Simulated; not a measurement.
# CdSbPd, HSE06: a self-consistent calculation at fixed positions

Program: an electronic-structure code (development build), plane waves with its own PAW datasets. The cell is a known structure type with other elements put in, then strained and with its atoms displaced. It was generated, and needn't be a real material.

## Input

Lengths are in Å, energies in eV and positions fractional. Keys for the starting density, mixing and convergence are left out.

```yaml
crystal:
  lattice:
    - [0.06456, 2.961268, 3.0363]
    - [3.022648, -0.066768, 3.167628]
    - [2.979655, 3.049603, -0.023775]
  atoms:
    - { symbol: Cd, position: [0.500532, 0.499063, 0.512826] }
    - { symbol: Sb, position: [0.009266, 0.991021, 0.004732] }
    - { symbol: Pd, position: [0.251006, 0.251159, 0.249318] }
kpoints:
  mp_grid: { grid: [4, 3, 3], shift: [0, 0, 0] }
magnetization:
  spin_polarized: false
scf:
  occupations: { method: fermi_dirac }
hamiltonian:
  pseudopotentials: { kind: paw }
  xc: hse06
basis:
  ecutwfc: 420
```

## Result

The hybrid ran on the mesh above. Its free energy and density were then corrected to a 5×5×5 mesh, by adding the change that a PBE run showed between the two meshes.

- Free energy: -21722.9563 eV per cell, -7240.9854 eV per atom (its zero depends on the PAW datasets)
- Valence electrons: 53
- k-points at the start of the run: 19
- Spin: not polarised

Electrons near each atom are the smooth valence density's integral over a sphere (radii in Å: Cd 1.40, Sb 1.40, Pd 1.40). The spheres may overlap, only waves up to 11 Å⁻¹ are summed, and the values aren't ionic charges.

| Atom | Electrons |
|---|---|
| Cd 1 | 18.99 |
| Sb 2 | 13.29 |
| Pd 3 | 17.80 |

Long-wave Fourier components of the smooth valence density, as its integral over the cell times exp(-iG·r), in electrons:

| h k l | d, Å | Re | Im |
|---|---|---|---|
| 0 1 0 | 3.598 | -4.94 | -12.8 |
| 0 0 1 | 3.532 | -4.71 | -12.2 |
| 1 1 1 | 3.500 | -4.65 | 13.9 |
| 1 0 0 | 3.401 | -4.88 | -13.3 |
| 1 1 0 | 3.109 | 10.9 | 0.18 |
| 1 0 1 | 3.036 | 10.6 | -1.91 |
| 0 1 1 | 2.967 | 10.5 | -0.73 |
| 0 1 -1 | 2.229 | 25.6 | 1.37 |
| 1 2 1 | 2.186 | 25.1 | -0.71 |
| 1 1 2 | 2.131 | 24.2 | -2.00 |
| 2 1 1 | 2.119 | 24.2 | -1.50 |
| 1 -1 0 | 2.113 | 24.0 | -0.81 |
| 1 0 -1 | 2.110 | 24.0 | 0.49 |
| 1 2 0 | 1.907 | -3.06 | 7.04 |

This state isn't known to be the ground state.
